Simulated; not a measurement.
# Bi2Fe2O6, PBE with spin-orbit coupling: a self-consistent calculation at fixed positions

Program: an electronic-structure code (development build), plane waves with its own PAW datasets. The cell is strained, with displaced atoms. It was generated, and needn't be a real material.

## Input

Lengths are in Å, energies in eV and positions fractional. Keys for the starting density, mixing and convergence are left out.

```yaml
crystal:
  lattice:
    - [2.863391, 4.861954, -0.075424]
    - [-2.908785, 4.888162, -0.101452]
    - [0.036735, -3.334797, 4.784769]
  atoms:
    - { symbol: Bi, position: [0.049148, 0.987316, 0.998785] }
    - { symbol: Bi, position: [0.451246, 0.523089, 0.484618] }
    - { symbol: Fe, position: [0.257399, 0.148929, 0.642023] }
    - { symbol: Fe, position: [0.717703, 0.732377, 0.179413] }
    - { symbol: O, position: [0.41222, 0.528414, 0.88255] }
    - { symbol: O, position: [0.925958, 0.421769, 0.82504] }
    - { symbol: O, position: [0.55334, 0.894896, 0.902774] }
    - { symbol: O, position: [0.414681, 0.050011, 0.359164] }
    - { symbol: O, position: [0.047297, 0.903258, 0.363758] }
    - { symbol: O, position: [0.859378, 0.461118, 0.330582] }
kpoints:
  mp_grid: { grid: [4, 4, 4], shift: [0.0, 0.0, 0.0] }
magnetization:
  noncollinear: true
  spin_orbit: true
scf:
  occupations: { method: fermi_dirac, width: 0.0171 }
hamiltonian:
  pseudopotentials: { kind: paw_fr }
  xc: pbe
basis:
  ecutwfc: 420
```

## Result

- Free energy: -37234.9052 eV per cell, -3723.4905 eV per atom (its zero depends on the PAW datasets)
- Energy extrapolated to zero smearing: -37234.8992 eV per cell
- Valence electrons: 98
- k-points at the start of the run: 36
- Spin: spinor wavefunctions, with every site's spin moment under 0.01 μB

Electrons near each atom are the smooth valence density's integral over a sphere (radii in Å: Bi 1.40, Fe 1.40, O 0.95). The spheres may overlap, only waves up to 11 Å⁻¹ are summed, and the values aren't ionic charges.

| Atom | Electrons |
|---|---|
| Bi 1 | 12.68 |
| Bi 2 | 12.63 |
| Fe 3 | 15.93 |
| Fe 4 | 16.34 |
| O 5 | 5.55 |
| O 6 | 5.48 |
| O 7 | 5.61 |
| O 8 | 5.68 |
| O 9 | 5.66 |
| O 10 | 5.56 |

Long-wave Fourier components of the smooth valence density, as its integral over the cell times exp(-iG·r), in electrons:

| h k l | d, Å | Re | Im |
|---|---|---|---|
| 0 0 1 | 4.723 | -1.31 | -4.00 |
| 0 1 0 | 4.665 | 5.03 | 6.78 |
| 1 1 -1 | 4.660 | -1.28 | -2.98 |
| 1 0 0 | 4.655 | -4.23 | -5.65 |
| 0 1 -1 | 4.128 | -10.9 | 12.7 |
| 1 0 -1 | 4.077 | -9.06 | 16.5 |
| 1 1 0 | 3.949 | -8.74 | -19.8 |
| 1 1 -2 | 2.916 | 28.5 | -8.52 |
| 1 -1 0 | 2.886 | 26.2 | -8.14 |
| 1 0 1 | 2.866 | 24.9 | 11.0 |
| 0 1 1 | 2.853 | 21.7 | 11.9 |
| 1 2 -1 | 2.842 | 25.4 | 0.76 |
| 2 1 -1 | 2.820 | 25.5 | 0.78 |
| 0 1 -2 | 2.492 | 5.15 | 5.28 |

A later search on this cell and these settings reached a state 219 meV per atom lower, so the state above isn't the ground state.
